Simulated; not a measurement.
# Lu2Na2S4, PBE: a self-consistent calculation at fixed positions

Program: an electronic-structure code (development build), plane waves with its own PAW datasets. The cell is strained, with displaced atoms. It was generated, and needn't be a real material.

## Input

Lengths are in Å, energies in eV and positions fractional. Keys for the starting density, mixing and convergence are left out.

```yaml
crystal:
  lattice:
    - [5.79074, 3.37684, 0.182607]
    - [-1.940864, 3.39523, -0.049737]
    - [0.202864, -2.244024, 6.659891]
  atoms:
    - { symbol: Lu, position: [0.263987, 0.763368, 0.500105], spin: 0.125 }
    - { symbol: Lu, position: [0.755647, 0.269123, 0.488811], spin: 0.125 }
    - { symbol: Na, position: [0.007416, 0.980016, 0.000837], spin: 0.125 }
    - { symbol: Na, position: [0.488415, 0.515322, 0.017165], spin: 0.125 }
    - { symbol: S, position: [0.119339, 0.374919, 0.727316], spin: 0.125 }
    - { symbol: S, position: [0.637534, 0.862571, 0.746169], spin: 0.125 }
    - { symbol: S, position: [0.393179, 0.110781, 0.269118], spin: 0.125 }
    - { symbol: S, position: [0.889197, 0.634879, 0.286683], spin: 0.125 }
kpoints:
  mp_grid: { grid: [3, 5, 3], shift: [0.0, 0.0, 0.0] }
magnetization:
  spin_polarized: true
scf:
  occupations: { method: fermi_dirac, width: 0.0382 }
hamiltonian:
  pseudopotentials: { kind: paw }
  xc: pbe
basis:
  ecutwfc: 420
total_charge: -1.0
```

## Result

- Free energy: -36050.4331 eV per cell, -4506.3041 eV per atom (its zero depends on the PAW datasets)
- Energy extrapolated to zero smearing: -36050.4268 eV per cell
- Valence electrons: 93
- k-points at the start of the run: 23
- Spin: collinear, with every site's spin moment under 0.01 μB

Electrons near each atom are the smooth valence density's integral over a sphere (radii in Å: Lu 1.40, Na 1.40, S 1.32). The spheres may overlap, only waves up to 11 Å⁻¹ are summed, and the values aren't ionic charges.

| Atom | Electrons |
|---|---|
| Lu 1 | 22.94 |
| Lu 2 | 23.00 |
| Na 3 | 8.31 |
| Na 4 | 8.34 |
| S 5 | 5.45 |
| S 6 | 5.41 |
| S 7 | 5.50 |
| S 8 | 5.51 |

Long-wave Fourier components of the smooth valence density, as its integral over the cell times exp(-iG·r), in electrons:

| h k l | d, Å | Re | Im |
|---|---|---|---|
| 1 0 0 | 6.663 | -0.84 | -0.39 |
| 0 0 1 | 6.656 | -31.6 | -2.34 |
| 1 0 -1 | 5.000 | -0.69 | -2.15 |
| 1 0 1 | 4.464 | 1.45 | 0.29 |
| 0 1 -1 | 3.778 | 2.40 | 1.16 |
| 0 1 0 | 3.725 | -0.55 | 2.27 |
| 1 1 -1 | 3.340 | -20.9 | 8.37 |
| 2 0 0 | 3.331 | -21.3 | 4.75 |
| 0 0 2 | 3.328 | 37.6 | 2.12 |
| 1 -1 0 | 3.289 | -22.8 | -1.46 |
| 1 -1 1 | 3.235 | 37.3 | 3.55 |
| 1 1 0 | 3.216 | 36.8 | -5.05 |
| 2 0 -1 | 3.123 | 36.5 | -3.55 |
| 1 0 -2 | 3.122 | 2.75 | -2.52 |

This state isn't known to be the ground state.
